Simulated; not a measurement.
# SHo, PBE: a self-consistent calculation at fixed positions

Program: an electronic-structure code (development build), plane waves with its own PAW datasets. The cell is a crystal's, with a point defect. It was generated, and needn't be a real material.

## Input

Lengths are in Å, energies in eV and positions fractional. Keys for the starting density, mixing and convergence are left out.

```yaml
crystal:
  lattice:
    - [0.00223, 2.711192, 2.719782]
    - [2.716167, -0.003527, 2.725539]
    - [2.718259, 2.71904, -0.005619]
  atoms:
    - { symbol: S, position: [0.516198, 0.524872, 0.459079] }
    - { symbol: Ho, position: [0.992859, 0.978778, 0.033798] }
kpoints:
  mp_grid: { grid: [6, 6, 6], shift: [0.5, 0.0, 0.0] }
magnetization:
  spin_polarized: false
scf:
  occupations: { method: fermi_dirac }
  lower_state_search: "off"
hamiltonian:
  pseudopotentials: { kind: paw }
  xc: pbe
basis:
  ecutwfc: 420
```

## Result

- Free energy: -12223.2063 eV per cell, -6111.6031 eV per atom (its zero depends on the PAW datasets)
- Energy extrapolated to zero smearing: -12222.8908 eV per cell
- Valence electrons: 27
- k-points at the start of the run: 108
- Spin: not polarised

Electrons near each atom are the smooth valence density's integral over a sphere (radii in Å: S 1.32, Ho 1.40). The spheres may overlap, only waves up to 11 Å⁻¹ are summed, and the values aren't ionic charges.

| Atom | Electrons |
|---|---|
| S 1 | 5.58 |
| Ho 2 | 19.14 |

Long-wave Fourier components of the smooth valence density, as its integral over the cell times exp(-iG·r), in electrons:

| h k l | d, Å | Re | Im |
|---|---|---|---|
| 0 0 1 | 3.146 | 10.9 | -3.73 |
| 0 1 0 | 3.143 | 11.1 | 2.34 |
| 1 1 1 | 3.138 | 11.1 | -0.48 |
| 1 0 0 | 3.134 | 11.1 | 0.93 |
| 1 1 0 | 2.725 | 14.7 | 1.67 |
| 1 0 1 | 2.717 | 14.7 | -1.76 |
| 0 1 1 | 2.716 | 14.8 | -0.77 |
| 0 1 -1 | 1.928 | 9.06 | 2.77 |
| 1 2 1 | 1.924 | 9.56 | 0.78 |
| 1 0 -1 | 1.924 | 9.28 | 2.04 |
| 1 1 2 | 1.922 | 9.32 | -2.01 |
| 2 1 1 | 1.920 | 9.57 | 0.03 |
| 1 -1 0 | 1.919 | 9.55 | -0.75 |
| 1 1 -1 | 1.645 | 6.49 | 2.80 |

This state isn't known to be the ground state.
